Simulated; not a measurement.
# O6Ga2In2, r2SCAN: a self-consistent calculation at fixed positions

Program: an electronic-structure code (development build), plane waves with its own PAW datasets. The cell is a slab in vacuum. It was generated, and needn't be a real material.

## Input

Lengths are in Å, energies in eV and positions fractional. Keys for the starting density, mixing and convergence are left out.

```yaml
crystal:
  lattice:
    - [3.191949, 0.0, 0.0]
    - [1.651389, -2.945497, 0.0]
    - [0.0, 0.0, 19.329277]
  atoms:
    - { symbol: O, position: [0.334681, 0.297373, 0.567945] }
    - { symbol: O, position: [0.714353, 0.606316, 0.27335] }
    - { symbol: O, position: [0.342681, 0.31903, 0.143416] }
    - { symbol: O, position: [0.654018, 0.662862, 0.455042] }
    - { symbol: O, position: [0.99067, 0.021343, 0.050626] }
    - { symbol: O, position: [0.007438, 0.905246, 0.356091] }
    - { symbol: Ga, position: [0.311579, 0.385337, 0.049184] }
    - { symbol: Ga, position: [0.691843, 0.651843, 0.358591] }
    - { symbol: In, position: [0.012292, 0.982125, 0.518475] }
    - { symbol: In, position: [0.950947, 0.029957, 0.214471] }
kpoints:
  mp_grid: { grid: [6, 6, 1], shift: [0.5, 0.0, 0.0] }
magnetization:
  spin_polarized: false
scf:
  occupations: { method: methfessel_paxton, width: 0.0524 }
  lower_state_search: "off"
hamiltonian:
  pseudopotentials: { kind: paw }
  xc: r2scan
basis:
  ecutwfc: 500
```

## Result

- Free energy: -22213.9577 eV per cell, -2221.3958 eV per atom (its zero depends on the PAW datasets)
- Energy extrapolated to zero smearing: -22213.9568 eV per cell
- Valence electrons: 88
- k-points at the start of the run: 18
- Spin: not polarised

Electrons near each atom are the smooth valence density's integral over a sphere (radii in Å: O 0.95, Ga 1.40, In 1.40). The spheres may overlap, only waves up to 11 Å⁻¹ are summed, and the values aren't ionic charges.

| Atom | Electrons |
|---|---|
| O 1 | 5.66 |
| O 2 | 5.90 |
| O 3 | 5.73 |
| O 4 | 5.74 |
| O 5 | 5.75 |
| O 6 | 5.96 |
| Ga 7 | 12.95 |
| Ga 8 | 14.60 |
| In 9 | 11.63 |
| In 10 | 11.46 |

Long-wave Fourier components of the smooth valence density, as its integral over the cell times exp(-iG·r), in electrons:

| h k l | d, Å | Re | Im |
|---|---|---|---|
| 0 0 1 | 19.329 | -12.2 | -41.1 |
| 0 0 2 | 9.665 | 13.5 | -6.22 |
| 0 0 3 | 6.443 | 0.28 | -5.29 |
| 0 0 4 | 4.832 | 6.77 | -19.9 |
| 0 0 5 | 3.866 | 1.77 | 1.02 |
| 0 0 6 | 3.221 | 4.23 | -27.8 |
| 0 1 0 | 2.946 | 1.96 | 1.09 |
| 0 1 1 | 2.912 | 2.59 | -15.5 |
| 0 1 -1 | 2.912 | -10.7 | -16.6 |
| 1 1 0 | 2.828 | 5.84 | 3.07 |
| 0 1 2 | 2.817 | -23.3 | -10.8 |
| 0 1 -2 | 2.817 | 23.1 | -2.28 |
| 1 1 1 | 2.799 | -4.14 | 11.4 |
| 1 1 -1 | 2.799 | 3.92 | 17.2 |

This state isn't known to be the ground state.
